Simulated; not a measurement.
# Bi2Cd2I2Se4, PBE: a self-consistent calculation at fixed positions

Program: an electronic-structure code (development build), plane waves with its own PAW datasets. The cell is strained, with displaced atoms. It was generated, and needn't be a real material.

## Input

Lengths are in Å, energies in eV and positions fractional. Keys for the starting density, mixing and convergence are left out.

```yaml
crystal:
  lattice:
    - [0.001013, 4.143748, 0.055443]
    - [6.942176, -2.070223, -0.044246]
    - [0.183804, -0.134759, -10.128759]
  atoms:
    - { symbol: Bi, position: [0.33296, 0.589505, 0.356] }
    - { symbol: Bi, position: [0.674564, 0.393164, 0.670493] }
    - { symbol: Cd, position: [0.990851, 0.979533, 0.495697] }
    - { symbol: Cd, position: [0.013565, 0.025418, 0.027185] }
    - { symbol: I, position: [0.381255, 0.70083, 0.919859] }
    - { symbol: I, position: [0.601649, 0.27674, 0.060041] }
    - { symbol: Se, position: [0.937289, 0.923221, 0.25702] }
    - { symbol: Se, position: [0.032232, 0.128324, 0.742981] }
    - { symbol: Se, position: [0.382929, 0.780925, 0.574734] }
    - { symbol: Se, position: [0.659198, 0.294454, 0.42815] }
kpoints:
  mp_grid: { grid: [5, 3, 2], shift: [0.0, 0.5, 0.5] }
magnetization:
  spin_polarized: false
scf:
  occupations: { method: fermi_dirac }
  lower_state_search: "off"
hamiltonian:
  pseudopotentials: { kind: paw }
  xc: pbe
basis:
  ecutwfc: 420
```

## Result

- Free energy: -78206.4815 eV per cell, -7820.6482 eV per atom (its zero depends on the PAW datasets)
- Energy extrapolated to zero smearing: -78206.4796 eV per cell
- Valence electrons: 168
- k-points at the start of the run: 15
- Spin: not polarised

Electrons near each atom are the smooth valence density's integral over a sphere (radii in Å: Bi 1.40, Cd 1.40, I 1.40, Se 1.40). The spheres may overlap, only waves up to 11 Å⁻¹ are summed, and the values aren't ionic charges.

| Atom | Electrons |
|---|---|
| Bi 1 | 12.66 |
| Bi 2 | 12.70 |
| Cd 3 | 18.87 |
| Cd 4 | 18.79 |
| I 5 | 15.06 |
| I 6 | 15.17 |
| Se 7 | 15.09 |
| Se 8 | 14.93 |
| Se 9 | 15.09 |
| Se 10 | 15.02 |

Long-wave Fourier components of the smooth valence density, as its integral over the cell times exp(-iG·r), in electrons:

| h k l | d, Å | Re | Im |
|---|---|---|---|
| 0 0 1 | 10.126 | -15.3 | -0.42 |
| 0 1 0 | 6.941 | 30.0 | -5.56 |
| 0 1 1 | 5.781 | 8.41 | -11.4 |
| 0 1 -1 | 5.671 | 0.52 | -1.69 |
| 0 0 2 | 5.063 | 30.9 | -1.30 |
| 0 1 2 | 4.131 | 0.39 | -10.2 |
| 0 1 -2 | 4.051 | 23.8 | 14.5 |
| 1 0 0 | 3.971 | 10.4 | 3.21 |
| 1 -1 0 | 3.969 | 22.4 | 4.55 |
| 1 -1 -1 | 3.735 | 15.2 | 9.64 |
| 1 0 -1 | 3.722 | -6.62 | 0.66 |
| 1 0 1 | 3.672 | 9.00 | -7.89 |
| 1 -1 1 | 3.656 | -2.19 | -5.83 |
| 0 2 0 | 3.471 | -0.88 | 5.65 |

This state isn't known to be the ground state.
